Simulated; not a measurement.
# Pd5I2Al, PBE: a self-consistent calculation at fixed positions

Program: an electronic-structure code (development build), plane waves with its own PAW datasets. The cell matches entry 1527794 of the Crystallography Open Database, at 0.978 times its volume per atom.

## Input

Lengths are in Å, energies in eV and positions fractional. Keys for the starting density, mixing and convergence are left out.

```yaml
crystal:
  lattice:
    - [0.0, 4.022209, 0.0]
    - [4.022209, 0.0, 0.0]
    - [2.011105, 2.011105, -9.7076]
  atoms:
    - { symbol: Pd, position: [0.0, 0.0, 0.0] }
    - { symbol: I, position: [0.18277, 0.18277, 0.63446] }
    - { symbol: I, position: [0.81723, 0.81723, 0.36554] }
    - { symbol: Pd, position: [0.58894, 0.08894, 0.82212] }
    - { symbol: Pd, position: [0.08894, 0.58894, 0.82212] }
    - { symbol: Pd, position: [0.41106, 0.91106, 0.17788] }
    - { symbol: Pd, position: [0.91106, 0.41106, 0.17788] }
    - { symbol: Al, position: [0.5, 0.5, 0.0] }
kpoints:
  mp_grid: { grid: [5, 5, 2], shift: [0.0, 0.0, 0.5] }
magnetization:
  spin_polarized: false
scf:
  occupations: { method: fermi_dirac }
  lower_state_search: "off"
hamiltonian:
  pseudopotentials: { kind: paw }
  xc: pbe
basis:
  ecutwfc: 420
```

## Result

- Free energy: -50430.7621 eV per cell, -6303.8453 eV per atom (its zero depends on the PAW datasets)
- Energy extrapolated to zero smearing: -50430.7220 eV per cell
- Valence electrons: 127
- k-points at the start of the run: 15
- Spin: not polarised

Electrons near each atom are the smooth valence density's integral over a sphere (radii in Å: Pd 1.40, I 1.40, Al 1.40). The spheres may overlap, only waves up to 11 Å⁻¹ are summed, and the values aren't ionic charges.

| Atom | Electrons |
|---|---|
| Pd 1 | 17.55 |
| I 2 | 15.15 |
| I 3 | 15.15 |
| Pd 4 | 17.46 |
| Pd 5 | 17.46 |
| Pd 6 | 17.46 |
| Pd 7 | 17.46 |
| Al 8 | 2.28 |

Long-wave Fourier components of the smooth valence density, as its integral over the cell times exp(-iG·r), in electrons:

| h k l | d, Å | Re | Im |
|---|---|---|---|
| 0 0 1 | 9.708 | 28.6 | 0.00 |
| 0 0 2 | 4.854 | -23.7 | 0.00 |
| 0 1 0 | 3.939 | 22.7 | 0.00 |
| 0 1 1 | 3.939 | 22.7 | 0.00 |
| 1 0 0 | 3.939 | 22.7 | 0.00 |
| 1 0 1 | 3.939 | 22.7 | 0.00 |
| 0 1 -1 | 3.416 | -9.26 | 0.00 |
| 1 0 2 | 3.416 | -9.26 | 0.00 |
| 1 0 -1 | 3.416 | -9.26 | 0.00 |
| 0 1 2 | 3.416 | -9.26 | 0.00 |
| 0 0 3 | 3.236 | -17.6 | 0.00 |
| 1 1 1 | 2.844 | -13.9 | 0.00 |
| 1 -1 0 | 2.844 | -13.9 | 0.00 |
| 0 1 -2 | 2.794 | 26.9 | 0.00 |

This state isn't known to be the ground state.
